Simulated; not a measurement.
# Cs2InAgCl6, r2SCAN: a self-consistent calculation at fixed positions

Program: an electronic-structure code (development build), plane waves with its own PAW datasets. The cell is strained, with displaced atoms. It was generated, and needn't be a real material.

## Input

Lengths are in Å, energies in eV and positions fractional. Keys for the starting density, mixing and convergence are left out.

```yaml
crystal:
  lattice:
    - [0.042333, 5.239308, 5.196681]
    - [5.251068, 0.048154, 5.19086]
    - [5.294086, 5.276504, 0.005136]
  atoms:
    - { symbol: Cs, position: [0.266204, 0.24857, 0.253224] }
    - { symbol: Cs, position: [0.754643, 0.758163, 0.762403] }
    - { symbol: In, position: [0.013525, 0.95627, 0.019253] }
    - { symbol: Ag, position: [0.489162, 0.546993, 0.451999] }
    - { symbol: Cl, position: [0.730133, 0.239145, 0.258632] }
    - { symbol: Cl, position: [0.220898, 0.759955, 0.2678] }
    - { symbol: Cl, position: [0.234562, 0.754063, 0.787119] }
    - { symbol: Cl, position: [0.732539, 0.220577, 0.770994] }
    - { symbol: Cl, position: [0.292276, 0.190501, 0.788091] }
    - { symbol: Cl, position: [0.777225, 0.785003, 0.21162] }
kpoints:
  mp_grid: { grid: [3, 3, 3], shift: [0.5, 0.0, 0.0] }
magnetization:
  spin_polarized: false
scf:
  occupations: { method: fermi_dirac }
  lower_state_search: "off"
hamiltonian:
  pseudopotentials: { kind: paw }
  xc: r2scan
basis:
  ecutwfc: 500
```

## Result

- Free energy: -31103.7256 eV per cell, -3110.3726 eV per atom (its zero depends on the PAW datasets)
- Energy extrapolated to zero smearing: -31103.7256 eV per cell
- Valence electrons: 92
- k-points at the start of the run: 14
- Spin: not polarised

Electrons near each atom are the smooth valence density's integral over a sphere (radii in Å: Cs 1.40, In 1.40, Ag 1.40, Cl 1.28). The spheres may overlap, only waves up to 11 Å⁻¹ are summed, and the values aren't ionic charges.

| Atom | Electrons |
|---|---|
| Cs 1 | 6.68 |
| Cs 2 | 6.69 |
| In 3 | 11.68 |
| Ag 4 | 17.91 |
| Cl 5 | 6.23 |
| Cl 6 | 6.35 |
| Cl 7 | 6.32 |
| Cl 8 | 6.21 |
| Cl 9 | 6.21 |
| Cl 10 | 6.43 |

Long-wave Fourier components of the smooth valence density, as its integral over the cell times exp(-iG·r), in electrons:

| h k l | d, Å | Re | Im |
|---|---|---|---|
| 1 1 1 | 6.070 | -5.33 | -0.65 |
| 0 0 1 | 6.062 | -0.91 | -6.40 |
| 1 0 0 | 6.005 | -6.80 | -1.79 |
| 0 1 0 | 5.997 | 0.23 | 7.98 |
| 0 1 1 | 5.251 | 25.9 | 4.13 |
| 1 0 1 | 5.233 | 23.9 | 2.15 |
| 1 1 0 | 5.191 | 25.5 | 4.66 |
| 1 1 2 | 3.737 | 21.4 | 3.76 |
| 1 0 -1 | 3.692 | 22.3 | -1.13 |
| 1 2 1 | 3.691 | 21.7 | 0.25 |
| 2 1 1 | 3.689 | 22.6 | 2.22 |
| 0 1 -1 | 3.682 | 20.6 | -5.21 |
| 1 -1 0 | 3.677 | 20.1 | -2.38 |
| 1 2 2 | 3.177 | -8.07 | 0.83 |

This state isn't known to be the ground state.
